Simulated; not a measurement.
# Pd, r2SCANh: a self-consistent calculation at fixed positions

Program: an electronic-structure code (development build), plane waves with its own PAW datasets. The cell is a known structure type with other elements put in, at an estimated volume. It was generated, and needn't be a real material.

## Input

Lengths are in Å, energies in eV and positions fractional. Keys for the starting density, mixing and convergence are left out.

```yaml
crystal:
  lattice:
    - [0.0, 1.937657, 1.937657]
    - [1.937657, 0.0, 1.937657]
    - [1.937657, 1.937657, 0.0]
  atoms:
    - { symbol: Pd, position: [0.0, 0.0, 0.0] }
kpoints:
  mp_grid: { grid: [5, 5, 5], shift: [0, 0, 0] }
magnetization:
  spin_polarized: false
scf:
  occupations: { method: fermi_dirac, width: 0.069 }
hamiltonian:
  pseudopotentials: { kind: paw }
  xc: r2scanh
basis:
  ecutwfc: 500
```

## Result

The hybrid ran on the mesh above. Its free energy and density were then corrected to a 8×8×8 mesh, by adding the change that an r2SCAN run showed between the two meshes.

- Free energy: -6985.1880 eV per cell, -6985.1880 eV per atom (its zero depends on the PAW datasets)
- Valence electrons: 18
- k-points at the start of the run: 10
- Spin: not polarised

Electrons near each atom are the smooth valence density's integral over a sphere (radii in Å: Pd 1.40). The spheres may overlap, only waves up to 11 Å⁻¹ are summed, and the values aren't ionic charges.

| Atom | Electrons |
|---|---|
| Pd 1 | 17.43 |

Long-wave Fourier components of the smooth valence density, as its integral over the cell times exp(-iG·r), in electrons:

| h k l | d, Å | Re | Im |
|---|---|---|---|
| 0 0 1 | 2.237 | 8.68 | 0.00 |
| 0 1 0 | 2.237 | 8.68 | 0.00 |
| 1 0 0 | 2.237 | 8.68 | 0.00 |
| 1 1 1 | 2.237 | 8.68 | 0.00 |
| 0 1 1 | 1.938 | 7.08 | 0.00 |
| 1 0 1 | 1.938 | 7.08 | 0.00 |
| 1 1 0 | 1.938 | 7.08 | 0.00 |
| 1 2 1 | 1.370 | 3.28 | 0.00 |
| 2 1 1 | 1.370 | 3.28 | 0.00 |
| 0 1 -1 | 1.370 | 3.28 | 0.00 |
| 1 0 -1 | 1.370 | 3.28 | 0.00 |
| 1 1 2 | 1.370 | 3.28 | 0.00 |
| 1 -1 0 | 1.370 | 3.28 | 0.00 |
| 0 1 2 | 1.169 | 1.80 | 0.00 |

This state isn't known to be the ground state.
